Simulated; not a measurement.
# K3H3PtCoN6, a composed functional: a self-consistent calculation at fixed positions

Program: an electronic-structure code (development build), plane waves with its own PAW datasets. The cell is a stack of two films. It was generated, and needn't be a real material.

## Input

Lengths are in Å, energies in eV and positions fractional. Keys for the starting density, mixing and convergence are left out.

```yaml
crystal:
  lattice:
    - [4.634589, 0.078249, 0.110425]
    - [0.074741, 4.321032, -0.038326]
    - [0.271981, -0.098828, 10.662006]
  atoms:
    - { symbol: K, position: [0.081535, 0.073788, 0.093633] }
    - { symbol: K, position: [0.577362, 0.570944, 0.300791] }
    - { symbol: K, position: [0.106287, 0.146393, 0.504473] }
    - { symbol: H, position: [0.584605, 0.565584, 0.110956] }
    - { symbol: H, position: [0.059486, 0.100487, 0.316928] }
    - { symbol: H, position: [0.598095, 0.583527, 0.511415] }
    - { symbol: Pt, position: [0.565228, 0.24734, 0.719148] }
    - { symbol: Co, position: [0.021224, 0.703512, 0.732633] }
    - { symbol: "N", position: [0.379439, 0.485775, 0.693205] }
    - { symbol: "N", position: [0.228442, 0.016536, 0.776064] }
    - { symbol: "N", position: [0.057818, 0.592695, 0.924993] }
    - { symbol: "N", position: [0.738616, 0.92599, 0.769313] }
    - { symbol: "N", position: [0.86879, 0.380624, 0.70619] }
    - { symbol: "N", position: [0.60322, 0.31171, 0.920503] }
kpoints:
  mp_grid: { grid: [4, 4, 2], shift: [0.5, 0.5, 0.0] }
magnetization:
  spin_polarized: false
scf:
  occupations: { method: cold, width: 0.0644 }
  lower_state_search: "off"
hamiltonian:
  pseudopotentials: { kind: paw }
  xc: { exchange: r2scan, correlation: pbesol }
basis:
  ecutwfc: 500
```

## Result

- Free energy: -24653.6016 eV per cell, -1760.9715 eV per atom (its zero depends on the PAW datasets)
- Energy extrapolated to zero smearing: -24653.5986 eV per cell
- Valence electrons: 95
- k-points at the start of the run: 16
- Spin: not polarised

Electrons near each atom are the smooth valence density's integral over a sphere (radii in Å: K 1.40, H 0.66, Pt 1.40, Co 1.39, N 1.02). The spheres may overlap, only waves up to 11 Å⁻¹ are summed, and the values aren't ionic charges.

| Atom | Electrons |
|---|---|
| K 1 | 7.85 |
| K 2 | 7.92 |
| K 3 | 7.96 |
| H 4 | 0.58 |
| H 5 | 0.66 |
| H 6 | 0.61 |
| Pt 7 | 20.81 |
| Co 8 | 19.19 |
| N 9 | 6.59 |
| N 10 | 4.83 |
| N 11 | 4.22 |
| N 12 | 5.39 |
| N 13 | 5.96 |
| N 14 | 4.25 |

Long-wave Fourier components of the smooth valence density, as its integral over the cell times exp(-iG·r), in electrons:

| h k l | d, Å | Re | Im |
|---|---|---|---|
| 0 0 1 | 10.651 | -2.74 | 42.6 |
| 0 0 2 | 5.325 | -34.3 | -7.38 |
| 1 0 0 | 4.628 | 6.92 | 1.29 |
| 1 0 1 | 4.324 | -0.14 | 4.68 |
| 0 1 0 | 4.319 | -5.10 | -8.12 |
| 1 0 -1 | 4.170 | 5.90 | -4.00 |
| 0 1 -1 | 4.029 | -0.63 | 5.64 |
| 0 1 1 | 3.975 | 4.44 | -0.34 |
| 1 0 2 | 3.583 | 3.39 | -13.1 |
| 0 0 3 | 3.550 | 12.5 | -28.6 |
| 1 0 -2 | 3.410 | 8.82 | -4.27 |
| 0 1 -2 | 3.387 | 13.0 | -3.96 |
| 0 1 2 | 3.323 | 1.88 | -10.8 |
| 1 1 0 | 3.214 | 11.3 | 9.73 |

This state isn't known to be the ground state.
